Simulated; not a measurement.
# SrFeO2, a composed functional: a self-consistent calculation at fixed positions

Program: an electronic-structure code (development build), plane waves with its own PAW datasets. The cell is strained, with displaced atoms. It was generated, and needn't be a real material.

## Input

Lengths are in Å, energies in eV and positions fractional. Keys for the starting density, mixing and convergence are left out.

```yaml
crystal:
  lattice:
    - [3.932116, -0.015321, 0.019149]
    - [-0.015321, 3.891963, -0.008418]
    - [0.016672, -0.007329, 3.435135]
  atoms:
    - { symbol: Sr, position: [0.492434, 0.49184, 0.509531], spin: 0.0 }
    - { symbol: Fe, position: [0.995701, 0.010142, 0.988812], spin: 4.0 }
    - { symbol: O, position: [0.493161, 0.987874, 0.000855], spin: 0.0 }
    - { symbol: O, position: [0.006446, 0.509746, 0.006791], spin: 0.0 }
kpoints:
  mp_grid: { grid: [5, 5, 5], shift: [0, 0, 0] }
magnetization:
  spin_polarized: true
scf:
  occupations: { method: fermi_dirac }
hamiltonian:
  pseudopotentials: { kind: paw }
  xc:
    exchange: pbe
    correlation: pbe
    exx: { coeff: 0.436, omega: 0.24 }
basis:
  ecutwfc: 420
```

## Result

- Free energy: -9165.5901 eV per cell, -2291.3975 eV per atom (its zero depends on the PAW datasets)
- Energy extrapolated to zero smearing: -9165.5901 eV per cell
- Valence electrons: 38
- k-points at the start of the run: 63
- Spin: collinear
- Total spin moment of the cell: about 4.0 μB

Electrons near each atom are the smooth valence density's integral over a sphere (radii in Å: Sr 1.40, Fe 1.40, O 0.95). The spheres may overlap, only waves up to 11 Å⁻¹ are summed, and the values aren't ionic charges. The spin moments are the program's own, from other spheres that don't overlap.

| Atom | Electrons | Spin moment, μB |
|---|---|---|
| Sr 1 | 8.13 | -0.01 |
| Fe 2 | 15.91 | 3.49 |
| O 3 | 5.80 | 0.14 |
| O 4 | 5.81 | 0.14 |

Long-wave Fourier components of the smooth valence density, as its integral over the cell times exp(-iG·r), in electrons:

| h k l | d, Å | Re | Im |
|---|---|---|---|
| 1 0 0 | 3.932 | 6.61 | -0.39 |
| 0 1 0 | 3.892 | 6.60 | -0.40 |
| 0 0 1 | 3.435 | 16.6 | 0.93 |
| 1 -1 0 | 2.777 | 6.29 | 1.02 |
| 1 1 0 | 2.755 | 6.32 | -0.06 |
| 1 0 1 | 2.599 | 14.1 | 0.46 |
| 0 1 -1 | 2.581 | 14.0 | -0.55 |
| 1 0 -1 | 2.575 | 14.0 | -0.23 |
| 0 1 1 | 2.570 | 14.0 | 0.75 |
| 1 -1 1 | 2.170 | -0.66 | 1.85 |
| 1 1 1 | 2.153 | -0.44 | 0.29 |
| 1 -1 -1 | 2.149 | -0.47 | -0.08 |
| 1 1 -1 | 2.145 | -0.46 | -1.61 |
| 2 0 0 | 1.966 | 16.6 | 0.68 |

This state isn't known to be the ground state.
